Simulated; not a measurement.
# O4I2Bi2Ba2, PBE: a self-consistent calculation at fixed positions

Program: an electronic-structure code (development build), plane waves with its own PAW datasets. The cell is strained, with displaced atoms. It was generated, and needn't be a real material.

## Input

Lengths are in Å, energies in eV and positions fractional. Keys for the starting density, mixing and convergence are left out.

```yaml
crystal:
  lattice:
    - [6.125204, 0.153423, -0.061484]
    - [2.884781, -6.734672, -0.227535]
    - [0.059166, -0.163392, -5.881616]
  atoms:
    - { symbol: O, position: [0.289078, 0.024221, 0.003589] }
    - { symbol: O, position: [0.760078, 0.987738, 0.5216] }
    - { symbol: O, position: [0.768034, 0.978812, 0.995535] }
    - { symbol: O, position: [0.24996, 0.001464, 0.472268] }
    - { symbol: I, position: [0.724799, 0.515652, 0.751284] }
    - { symbol: I, position: [0.204764, 0.537092, 0.231114] }
    - { symbol: Bi, position: [0.060764, 0.874322, 0.775347] }
    - { symbol: Bi, position: [0.923088, 0.151612, 0.207214] }
    - { symbol: Ba, position: [0.416558, 0.205433, 0.713256] }
    - { symbol: Ba, position: [0.635984, 0.794473, 0.273939] }
kpoints:
  mp_grid: { grid: [3, 3, 3], shift: [0.5, 0.0, 0.5] }
magnetization:
  spin_polarized: false
scf:
  occupations: { method: fermi_dirac }
  lower_state_search: "off"
hamiltonian:
  pseudopotentials: { kind: paw }
  xc: pbe
basis:
  ecutwfc: 420
```

## Result

- Free energy: -53993.6852 eV per cell, -5399.3685 eV per atom (its zero depends on the PAW datasets)
- Energy extrapolated to zero smearing: -53993.6852 eV per cell
- Valence electrons: 108
- k-points at the start of the run: 14
- Spin: not polarised

Electrons near each atom are the smooth valence density's integral over a sphere (radii in Å: O 0.95, I 1.40, Bi 1.40, Ba 1.40). The spheres may overlap, only waves up to 11 Å⁻¹ are summed, and the values aren't ionic charges.

| Atom | Electrons |
|---|---|
| O 1 | 5.55 |
| O 2 | 5.64 |
| O 3 | 5.68 |
| O 4 | 5.55 |
| I 5 | 15.15 |
| I 6 | 15.15 |
| Bi 7 | 12.71 |
| Bi 8 | 12.57 |
| Ba 9 | 7.49 |
| Ba 10 | 7.51 |

Long-wave Fourier components of the smooth valence density, as the integral over the cell of the density times exp(-iG·r), in electrons:

| h k l | d, Å | Re | Im |
|---|---|---|---|
| 0 1 0 | 6.796 | 13.8 | 4.00 |
| 0 0 1 | 5.873 | 4.33 | 0.08 |
| 1 0 0 | 5.691 | 12.3 | 3.29 |
| 1 1 0 | 5.473 | 7.79 | 1.58 |
| 0 1 1 | 4.576 | -2.51 | 0.13 |
| 0 1 -1 | 4.323 | 3.69 | -1.61 |
| 1 0 -1 | 4.094 | 16.3 | 5.23 |
| 1 1 1 | 4.093 | 12.3 | 3.68 |
| 1 0 1 | 4.080 | -6.63 | -6.44 |
| 1 1 -1 | 3.921 | -5.65 | -2.27 |
| 1 -1 0 | 3.735 | 7.35 | -1.45 |
| 1 2 0 | 3.554 | 1.92 | -0.17 |
| 0 2 0 | 3.398 | 29.6 | -6.24 |
| 1 -1 -1 | 3.201 | -40.8 | -6.76 |

This state isn't known to be the ground state.
